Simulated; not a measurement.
# BaB2O5Cu, a composed functional: a self-consistent calculation at fixed positions

Program: an electronic-structure code (development build), plane waves with its own PAW datasets. The cell is strained, with displaced atoms. It was generated, and needn't be a real material.

## Input

Lengths are in Å, energies in eV and positions fractional. Keys for the starting density, mixing and convergence are left out.

```yaml
crystal:
  lattice:
    - [3.089467, 4.609151, 0.074642]
    - [3.247765, -4.72116, -0.049051]
    - [0.399472, -0.060622, -4.00903]
  atoms:
    - { symbol: Ba, position: [0.002399, 0.98209, 0.989701] }
    - { symbol: B, position: [0.500393, 0.875588, 0.595757] }
    - { symbol: B, position: [0.125912, 0.518117, 0.408034] }
    - { symbol: O, position: [0.233226, 0.755495, 0.48973] }
    - { symbol: O, position: [0.540122, 0.081435, 0.772648] }
    - { symbol: O, position: [0.919648, 0.454978, 0.230655] }
    - { symbol: O, position: [0.662559, 0.763794, 0.531035] }
    - { symbol: O, position: [0.231867, 0.328705, 0.475994] }
    - { symbol: Cu, position: [0.611913, 0.411852, 0.509852] }
kpoints:
  mp_grid: { grid: [4, 4, 5], shift: [0.5, 0.5, 0.0] }
magnetization:
  spin_polarized: false
scf:
  occupations: { method: fermi_dirac, width: 0.0685 }
  lower_state_search: "off"
hamiltonian:
  pseudopotentials: { kind: paw }
  xc: { exchange: { slater: 0.58, rpbe: 0.42 }, correlation: pbe }
basis:
  ecutwfc: 420
```

## Result

- Free energy: -15476.4427 eV per cell, -1719.6047 eV per atom (its zero depends on the PAW datasets)
- Energy extrapolated to zero smearing: -15476.4001 eV per cell
- Valence electrons: 65
- k-points at the start of the run: 40
- Spin: not polarised

Electrons near each atom are the smooth valence density's integral over a sphere (radii in Å: Ba 1.40, B 1.15, O 0.95, Cu 1.40). The spheres may overlap, only waves up to 11 Å⁻¹ are summed, and the values aren't ionic charges.

| Atom | Electrons |
|---|---|
| Ba 1 | 7.36 |
| B 2 | 5.27 |
| B 3 | 5.59 |
| O 4 | 5.99 |
| O 5 | 5.79 |
| O 6 | 5.86 |
| O 7 | 5.89 |
| O 8 | 5.76 |
| Cu 9 | 18.89 |

Long-wave Fourier components of the smooth valence density, as the integral over the cell of the density times exp(-iG·r), in electrons:

| h k l | d, Å | Re | Im |
|---|---|---|---|
| 0 1 0 | 5.303 | -10.9 | -4.69 |
| 1 0 0 | 5.148 | -9.15 | 7.26 |
| 1 -1 0 | 4.662 | 1.25 | -11.1 |
| 0 0 1 | 4.010 | -27.6 | 1.23 |
| 0 1 1 | 3.354 | 18.7 | 11.6 |
| 1 0 1 | 3.263 | 15.1 | -14.1 |
| 1 1 0 | 3.153 | 6.20 | -1.80 |
| 1 -1 -1 | 3.081 | -4.25 | 6.06 |
| 1 0 -1 | 3.072 | 17.9 | 7.49 |
| 0 1 -1 | 3.062 | 18.0 | -7.66 |
| 1 -1 1 | 3.000 | -2.80 | 8.14 |
| 1 -2 0 | 2.824 | 6.65 | 13.1 |
| 2 -1 0 | 2.753 | 7.58 | 12.4 |
| 0 2 0 | 2.651 | 4.78 | 16.7 |

This state isn't known to be the ground state.
